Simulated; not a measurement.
# YLu2Si2, r2SCAN: a self-consistent calculation at fixed positions

Program: an electronic-structure code (development build), plane waves with its own PAW datasets. The cell is a known structure type with other elements put in, at an estimated volume. It was generated, and needn't be a real material.

## Input

Lengths are in Å, energies in eV and positions fractional. Keys for the starting density, mixing and convergence are left out.

```yaml
crystal:
  lattice:
    - [0.0, 4.402294, 0.0]
    - [4.402294, 0.0, 0.0]
    - [2.201147, 2.201147, -5.383298]
  atoms:
    - { symbol: "Y", position: [0.0, 0.0, 0.0] }
    - { symbol: Lu, position: [0.75, 0.25, 0.5] }
    - { symbol: Lu, position: [0.25, 0.75, 0.5] }
    - { symbol: Si, position: [0.375, 0.375, 0.25] }
    - { symbol: Si, position: [0.625, 0.625, 0.75] }
kpoints:
  mp_grid: { grid: [5, 5, 4], shift: [0.5, 0.5, 0.5] }
magnetization:
  spin_polarized: false
scf:
  occupations: { method: fermi_dirac }
  lower_state_search: "off"
hamiltonian:
  pseudopotentials: { kind: paw }
  xc: r2scan
basis:
  ecutwfc: 500
```

## Result

- Free energy: -34626.2705 eV per cell, -6925.2541 eV per atom (its zero depends on the PAW datasets)
- Energy extrapolated to zero smearing: -34626.2215 eV per cell
- Valence electrons: 69
- k-points at the start of the run: 30
- Spin: not polarised

Electrons near each atom are the smooth valence density's integral over a sphere (radii in Å: Y 1.40, Lu 1.40, Si 1.40). The spheres may overlap, only waves up to 11 Å⁻¹ are summed, and the values aren't ionic charges.

| Atom | Electrons |
|---|---|
| Y 1 | 8.73 |
| Lu 2 | 23.34 |
| Lu 3 | 23.34 |
| Si 4 | 3.69 |
| Si 5 | 3.69 |

Long-wave Fourier components of the smooth valence density, as its integral over the cell times exp(-iG·r), in electrons:

| h k l | d, Å | Re | Im |
|---|---|---|---|
| 0 0 1 | 5.383 | -35.5 | 0.00 |
| 0 1 0 | 4.075 | 4.00 | 0.00 |
| 0 1 1 | 4.075 | 4.00 | 0.00 |
| 1 0 0 | 4.075 | 4.00 | 0.00 |
| 1 0 1 | 4.075 | 4.00 | 0.00 |
| 1 1 1 | 3.113 | -27.2 | 0.00 |
| 1 -1 0 | 3.113 | -27.2 | 0.00 |
| 0 1 2 | 2.782 | 6.05 | 0.00 |
| 0 1 -1 | 2.782 | 6.05 | 0.00 |
| 1 0 2 | 2.782 | 6.05 | 0.00 |
| 1 0 -1 | 2.782 | 6.05 | 0.00 |
| 1 1 0 | 2.695 | 36.6 | 0.00 |
| 1 1 2 | 2.695 | 36.6 | 0.00 |
| 1 -1 1 | 2.695 | 36.6 | 0.00 |

This state isn't known to be the ground state.
